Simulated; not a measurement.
# Bi2Cl4Cu2Se2, PBE +U: a self-consistent calculation at fixed positions

Program: an electronic-structure code (development build), plane waves with its own PAW datasets. The cell is a known structure type with other elements put in, at an estimated volume. It was generated, and needn't be a real material.

## Input

Lengths are in Å, energies in eV and positions fractional. Keys for the starting density, mixing and convergence are left out.

```yaml
crystal:
  lattice:
    - [4.011274, 0.0, 0.0]
    - [2.005637, -6.461092, 0.0]
    - [0.0, 0.0, -8.688567]
  atoms:
    - { symbol: Bi, position: [0.2997, 0.4006, 0.75] }
    - { symbol: Bi, position: [0.7003, 0.5994, 0.25] }
    - { symbol: Cl, position: [0.35239, 0.29522, 0.43825] }
    - { symbol: Cl, position: [0.64761, 0.70478, 0.93825] }
    - { symbol: Cl, position: [0.64761, 0.70478, 0.56175] }
    - { symbol: Cl, position: [0.35239, 0.29522, 0.06175] }
    - { symbol: Cu, position: [0.0, 0.0, 0.5] }
    - { symbol: Cu, position: [0.0, 0.0, 0.0] }
    - { symbol: Se, position: [0.93727, 0.12546, 0.75] }
    - { symbol: Se, position: [0.06273, 0.87454, 0.25] }
kpoints:
  mp_grid: { grid: [5, 3, 2], shift: [0.0, 0.5, 0.0] }
magnetization:
  spin_polarized: false
scf:
  occupations: { method: fermi_dirac }
hamiltonian:
  pseudopotentials: { kind: paw }
  xc: pbe
  hubbard:
    projectors: all-electron-ortho-atomic
    sites: [{ species: Cu, l: d, u_eff: 4.82 }]
    double_counting: amf
basis:
  ecutwfc: 420
```

## Result

- Free energy: -53304.7565 eV per cell, -5330.4757 eV per atom (its zero depends on the PAW datasets)
- Energy extrapolated to zero smearing: -53304.7521 eV per cell
- Valence electrons: 128
- k-points at the start of the run: 16
- Spin: not polarised

Electrons near each atom are the smooth valence density's integral over a sphere (radii in Å: Bi 1.40, Cl 1.28, Cu 1.40, Se 1.40). The spheres may overlap, only waves up to 11 Å⁻¹ are summed, and the values aren't ionic charges.

| Atom | Electrons |
|---|---|
| Bi 1 | 12.65 |
| Bi 2 | 12.65 |
| Cl 3 | 6.18 |
| Cl 4 | 6.18 |
| Cl 5 | 6.18 |
| Cl 6 | 6.18 |
| Cu 7 | 18.43 |
| Cu 8 | 18.43 |
| Se 9 | 15.21 |
| Se 10 | 15.21 |

Eigenvalues of the Hubbard occupation matrices (for one spin):

- Cu 7 3d: 0.96 0.98 0.98 0.99 1.00
- Cu 8 3d: 0.96 0.98 0.98 0.99 1.00

Long-wave Fourier components of the smooth valence density, as the integral over the cell of the density times exp(-iG·r), in electrons:

| h k l | d, Å | Re | Im |
|---|---|---|---|
| 0 1 0 | 6.461 | 28.8 | 0.00 |
| 0 1 1 | 5.185 | 25.0 | 0.00 |
| 0 1 -1 | 5.185 | -25.0 | 0.00 |
| 0 0 2 | 4.344 | 0.41 | 0.00 |
| 1 0 0 | 3.831 | 37.9 | 0.00 |
| 1 1 0 | 3.831 | 37.9 | 0.00 |
| 0 1 2 | 3.605 | 25.8 | 0.00 |
| 0 1 -2 | 3.605 | 25.8 | 0.00 |
| 1 0 1 | 3.505 | 2.90 | 0.00 |
| 1 0 -1 | 3.505 | -2.90 | 0.00 |
| 1 1 1 | 3.505 | -2.90 | 0.00 |
| 1 1 -1 | 3.505 | 2.90 | 0.00 |
| 0 2 0 | 3.231 | 22.2 | 0.00 |
| 0 2 1 | 3.028 | 9.83 | 0.00 |

This state isn't known to be the ground state.
